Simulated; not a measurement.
# Au4Ba2P8, r2SCAN: a self-consistent calculation at fixed positions

Program: an electronic-structure code (development build), plane waves with its own PAW datasets. The cell is disordered. It was generated, and needn't be a real material.

## Input

Lengths are in Å, energies in eV and positions fractional. Keys for the starting density, mixing and convergence are left out.

```yaml
crystal:
  lattice:
    - [6.7619, -0.545988, -1.364318]
    - [0.390663, 6.277697, 0.487485]
    - [-0.616952, -0.766964, 7.889542]
  atoms:
    - { symbol: Au, position: [0.106974, 0.692996, 0.564459] }
    - { symbol: Au, position: [0.46302, 0.931101, 0.735373] }
    - { symbol: Au, position: [0.520893, 0.421718, 0.738128] }
    - { symbol: Au, position: [0.568123, 0.13719, 0.089527] }
    - { symbol: Ba, position: [0.739539, 0.647966, 0.198443] }
    - { symbol: Ba, position: [0.173422, 0.580125, 0.985119] }
    - { symbol: P, position: [0.423243, 0.360709, 0.336226] }
    - { symbol: P, position: [0.173179, 0.096389, 0.852131] }
    - { symbol: P, position: [0.337244, 0.830642, 0.359499] }
    - { symbol: P, position: [0.642344, 0.076177, 0.493147] }
    - { symbol: P, position: [0.041501, 0.026871, 0.120997] }
    - { symbol: P, position: [0.815075, 0.142051, 0.832306] }
    - { symbol: P, position: [0.745261, 0.724281, 0.630061] }
    - { symbol: P, position: [0.173224, 0.280189, 0.508141] }
kpoints:
  mp_grid: { grid: [3, 3, 3], shift: [0.0, 0.0, 0.5] }
magnetization:
  spin_polarized: false
scf:
  occupations: { method: methfessel_paxton, width: 0.019 }
  lower_state_search: "off"
hamiltonian:
  pseudopotentials: { kind: paw }
  xc: r2scan
basis:
  ecutwfc: 500
```

## Result

- Free energy: -70653.4307 eV per cell, -5046.6736 eV per atom (its zero depends on the PAW datasets)
- Energy extrapolated to zero smearing: -70653.4305 eV per cell
- Valence electrons: 136
- k-points at the start of the run: 14
- Spin: not polarised

Electrons near each atom are the smooth valence density's integral over a sphere (radii in Å: Au 1.40, Ba 1.40, P 1.39). The spheres may overlap, only waves up to 11 Å⁻¹ are summed, and the values aren't ionic charges.

| Atom | Electrons |
|---|---|
| Au 1 | 17.78 |
| Au 2 | 17.83 |
| Au 3 | 17.74 |
| Au 4 | 17.73 |
| Ba 5 | 7.34 |
| Ba 6 | 7.37 |
| P 7 | 4.22 |
| P 8 | 4.27 |
| P 9 | 4.17 |
| P 10 | 4.25 |
| P 11 | 4.22 |
| P 12 | 4.29 |
| P 13 | 4.21 |
| P 14 | 4.07 |

Long-wave Fourier components of the smooth valence density, as its integral over the cell times exp(-iG·r), in electrons:

| h k l | d, Å | Re | Im |
|---|---|---|---|
| 0 0 1 | 7.665 | -2.10 | 25.9 |
| 1 0 0 | 6.669 | -31.7 | -7.10 |
| 0 1 0 | 6.301 | 5.73 | 4.22 |
| 1 0 -1 | 5.858 | -19.9 | 24.9 |
| 0 1 -1 | 4.951 | 15.9 | -17.4 |
| 0 1 1 | 4.788 | 4.41 | -22.4 |
| 1 -1 0 | 4.677 | -22.4 | -17.4 |
| 1 1 0 | 4.489 | -0.35 | 25.3 |
| 1 0 1 | 4.478 | -2.53 | -2.49 |
| 1 -1 -1 | 4.312 | -0.71 | 6.10 |
| 1 1 -1 | 4.269 | -5.46 | -6.26 |
| 0 0 2 | 3.832 | -9.71 | -24.9 |
| 1 0 -2 | 3.784 | 24.5 | -14.7 |
| 1 -1 1 | 3.735 | 0.41 | -1.38 |

This state isn't known to be the ground state.
